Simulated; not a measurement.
# Rh2Te4, PBE0: a self-consistent calculation at fixed positions

Program: an electronic-structure code (development build), plane waves with its own PAW datasets. The cell is a known structure type with other elements put in, then strained and with its atoms displaced. It was generated, and needn't be a real material.

## Input

Lengths are in Å, energies in eV and positions fractional. Keys for the starting density, mixing and convergence are left out.

```yaml
crystal:
  lattice:
    - [5.499739, -0.070688, 0.215342]
    - [-0.086161, 6.55852, -0.016933]
    - [0.1446, -0.009328, 3.791904]
  atoms:
    - { symbol: Rh, position: [0.008817, 0.009302, 0.985987], spin: 1.0 }
    - { symbol: Rh, position: [0.490866, 0.510664, 0.486465], spin: 1.0 }
    - { symbol: Te, position: [0.196509, 0.366733, 0.018246], spin: 0.0 }
    - { symbol: Te, position: [0.765388, 0.641073, 0.982498], spin: 0.0 }
    - { symbol: Te, position: [0.727699, 0.163274, 0.48339], spin: 0.0 }
    - { symbol: Te, position: [0.277707, 0.85948, 0.506371], spin: 0.0 }
kpoints:
  mp_grid: { grid: [2, 2, 3], shift: [0, 0, 0] }
magnetization:
  spin_polarized: true
scf:
  occupations: { method: fermi_dirac }
  lower_state_search: full
hamiltonian:
  pseudopotentials: { kind: paw }
  xc: pbe0
basis:
  ecutwfc: 420
```

## Result

The hybrid ran on the mesh above. Its free energy and density were then corrected to a 4×3×5 mesh, by adding the change that a PBE run showed between the two meshes.

- Free energy: -40744.5823 eV per cell, -6790.7637 eV per atom (its zero depends on the PAW datasets)
- Valence electrons: 98
- Spin: collinear
- Total spin moment of the cell: about 1.1 μB

Electrons near each atom are the smooth valence density's integral over a sphere (radii in Å: Rh 1.40, Te 1.40). The spheres may overlap, only waves up to 11 Å⁻¹ are summed, and the values aren't ionic charges. The spin moments are the program's own, from other spheres that don't overlap.

| Atom | Electrons | Spin moment, μB |
|---|---|---|
| Rh 1 | 16.55 | 0.41 |
| Rh 2 | 16.60 | 0.32 |
| Te 3 | 14.17 | 0.03 |
| Te 4 | 14.17 | 0.04 |
| Te 5 | 14.13 | 0.05 |
| Te 6 | 14.18 | 0.06 |

Long-wave Fourier components of the smooth valence density, as its integral over the cell times exp(-iG·r), in electrons:

| h k l | d, Å | Re | Im |
|---|---|---|---|
| 0 1 0 | 6.557 | -2.04 | -0.58 |
| 1 0 0 | 5.486 | 1.51 | -0.91 |
| 1 -1 0 | 4.262 | 19.5 | 2.59 |
| 1 1 0 | 4.155 | 22.5 | -5.08 |
| 0 0 1 | 3.783 | -0.10 | -0.73 |
| 0 1 -1 | 3.282 | 1.11 | -2.11 |
| 0 2 0 | 3.278 | 13.3 | -1.82 |
| 0 1 1 | 3.272 | -4.39 | 1.44 |
| 1 0 1 | 3.233 | 29.3 | 2.31 |
| 1 0 -1 | 3.008 | 29.0 | -1.21 |
| 1 -1 1 | 2.921 | 29.4 | 2.00 |
| 1 1 1 | 2.879 | -26.6 | -1.75 |
| 1 -2 0 | 2.847 | -33.0 | -6.31 |
| 1 2 0 | 2.783 | 33.0 | -2.54 |

This state isn't known to be the ground state.
